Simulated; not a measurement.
# Hg2Cl4Cu2Se2, PBE: a self-consistent calculation at fixed positions

Program: an electronic-structure code (development build), plane waves with its own PAW datasets. The cell is a known structure type with other elements put in, then strained and with its atoms displaced. It was generated, and needn't be a real material.

## Input

Lengths are in Å, energies in eV and positions fractional. Keys for the starting density, mixing and convergence are left out.

```yaml
crystal:
  lattice:
    - [3.908126, 0.055118, 0.007873]
    - [1.865283, -6.122297, -0.034781]
    - [-0.017052, -0.052065, -8.53207]
  atoms:
    - { symbol: Hg, position: [0.276723, 0.374247, 0.737393] }
    - { symbol: Hg, position: [0.725553, 0.611491, 0.224723] }
    - { symbol: Cl, position: [0.379652, 0.270147, 0.441407] }
    - { symbol: Cl, position: [0.656829, 0.705538, 0.933141] }
    - { symbol: Cl, position: [0.643931, 0.70734, 0.565976] }
    - { symbol: Cl, position: [0.370848, 0.293718, 0.065164] }
    - { symbol: Cu, position: [0.993327, 0.979693, 0.475919] }
    - { symbol: Cu, position: [0.993426, 0.027855, 0.00454] }
    - { symbol: Se, position: [0.889961, 0.092583, 0.733665] }
    - { symbol: Se, position: [0.088632, 0.903588, 0.236245] }
kpoints:
  mp_grid: { grid: [5, 3, 2], shift: [0.5, 0.0, 0.5] }
magnetization:
  spin_polarized: false
scf:
  occupations: { method: methfessel_paxton, width: 0.1525 }
  lower_state_search: "off"
hamiltonian:
  pseudopotentials: { kind: paw }
  xc: pbe
basis:
  ecutwfc: 420
```

## Result

- Free energy: -56133.7925 eV per cell, -5613.3793 eV per atom (its zero depends on the PAW datasets)
- Energy extrapolated to zero smearing: -56133.7901 eV per cell
- Valence electrons: 138
- k-points at the start of the run: 15
- Spin: not polarised

Electrons near each atom are the smooth valence density's integral over a sphere (radii in Å: Hg 1.40, Cl 1.28, Cu 1.40, Se 1.40). The spheres may overlap, only waves up to 11 Å⁻¹ are summed, and the values aren't ionic charges.

| Atom | Electrons |
|---|---|
| Hg 1 | 18.50 |
| Hg 2 | 18.48 |
| Cl 3 | 6.18 |
| Cl 4 | 6.17 |
| Cl 5 | 6.14 |
| Cl 6 | 6.16 |
| Cu 7 | 18.65 |
| Cu 8 | 18.63 |
| Se 9 | 15.11 |
| Se 10 | 15.44 |

Long-wave Fourier components of the smooth valence density, as its integral over the cell times exp(-iG·r), in electrons:

| h k l | d, Å | Re | Im |
|---|---|---|---|
| 0 0 1 | 8.531 | 1.31 | -2.76 |
| 0 1 0 | 6.148 | 27.2 | -1.83 |
| 0 1 1 | 5.017 | 27.5 | -3.14 |
| 0 1 -1 | 4.959 | -31.3 | 1.54 |
| 0 0 2 | 4.266 | -9.69 | -8.41 |
| 1 0 0 | 3.755 | 35.0 | 3.63 |
| 1 1 0 | 3.693 | 29.0 | 2.33 |
| 0 1 2 | 3.525 | 27.7 | 5.08 |
| 0 1 -2 | 3.485 | 27.2 | -5.50 |
| 1 0 -1 | 3.446 | -8.05 | 5.64 |
| 1 0 1 | 3.427 | 8.86 | -1.68 |
| 1 1 1 | 3.389 | -18.0 | -11.1 |
| 1 1 -1 | 3.389 | 17.4 | -2.97 |
| 0 2 0 | 3.074 | 25.3 | -1.92 |

This state isn't known to be the ground state.
